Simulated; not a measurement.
# Sb2Cd2Br2S4Te, a composed functional: a self-consistent calculation at fixed positions

Program: an electronic-structure code (development build), plane waves with its own PAW datasets. The cell is a crystal's, with a point defect. It was generated, and needn't be a real material.

## Input

Lengths are in Å, energies in eV and positions fractional. Keys for the starting density, mixing and convergence are left out.

```yaml
crystal:
  lattice:
    - [0.133032, 4.122434, 0.036178]
    - [6.877841, -1.842294, -0.185788]
    - [0.451303, -0.082562, -9.978632]
  atoms:
    - { symbol: Sb, position: [0.264562, 0.588329, 0.30941] }
    - { symbol: Sb, position: [0.731169, 0.434992, 0.680798] }
    - { symbol: Cd, position: [0.973039, 0.005626, 0.980704] }
    - { symbol: Cd, position: [0.982085, 0.987473, 0.509797] }
    - { symbol: Br, position: [0.318766, 0.692467, 0.91129] }
    - { symbol: Br, position: [0.633528, 0.282933, 0.087697] }
    - { symbol: S, position: [0.379831, 0.672274, 0.572013] }
    - { symbol: S, position: [0.627858, 0.328267, 0.466558] }
    - { symbol: S, position: [0.939661, 0.838542, 0.265987] }
    - { symbol: S, position: [0.068812, 0.137071, 0.721401] }
    - { symbol: Te, position: [0.477633, 0.957016, 0.317769] }
kpoints:
  mp_grid: { grid: [5, 3, 2], shift: [0.0, 0.5, 0.5] }
magnetization:
  spin_polarized: false
scf:
  occupations: { method: fermi_dirac, width: 0.0319 }
  lower_state_search: "off"
hamiltonian:
  pseudopotentials: { kind: paw }
  xc: { exchange: r2scan, correlation: pbesol }
basis:
  ecutwfc: 500
```

## Result

- Free energy: -45806.4894 eV per cell, -4164.2263 eV per atom (its zero depends on the PAW datasets)
- Energy extrapolated to zero smearing: -45806.4851 eV per cell
- Valence electrons: 124
- k-points at the start of the run: 15
- Spin: not polarised

Electrons near each atom are the smooth valence density's integral over a sphere (radii in Å: Sb 1.40, Cd 1.40, Br 1.40, S 1.32, Te 1.40). The spheres may overlap, only waves up to 11 Å⁻¹ are summed, and the values aren't ionic charges.

| Atom | Electrons |
|---|---|
| Sb 1 | 13.04 |
| Sb 2 | 12.90 |
| Cd 3 | 18.38 |
| Cd 4 | 18.69 |
| Br 5 | 6.03 |
| Br 6 | 6.06 |
| S 7 | 5.28 |
| S 8 | 5.41 |
| S 9 | 5.82 |
| S 10 | 5.30 |
| Te 11 | 14.58 |

Long-wave Fourier components of the smooth valence density, as its integral over the cell times exp(-iG·r), in electrons:

| h k l | d, Å | Re | Im |
|---|---|---|---|
| 0 0 1 | 9.963 | -18.3 | -9.20 |
| 0 1 0 | 6.919 | 24.5 | 6.44 |
| 0 1 1 | 5.879 | 17.3 | -12.8 |
| 0 1 -1 | 5.505 | -9.04 | 5.87 |
| 0 0 2 | 4.982 | 11.4 | 8.31 |
| 0 1 2 | 4.184 | 13.8 | 6.83 |
| 1 0 0 | 4.016 | 14.1 | 1.93 |
| 0 1 -2 | 3.915 | 41.9 | -15.1 |
| 1 -1 0 | 3.877 | 10.3 | 3.52 |
| 1 0 1 | 3.726 | -7.38 | 12.5 |
| 1 0 -1 | 3.724 | 18.0 | -12.1 |
| 1 -1 -1 | 3.661 | -5.73 | -11.6 |
| 1 -1 1 | 3.567 | 13.1 | 16.4 |
| 0 2 0 | 3.459 | 37.3 | 3.83 |

This state isn't known to be the ground state.
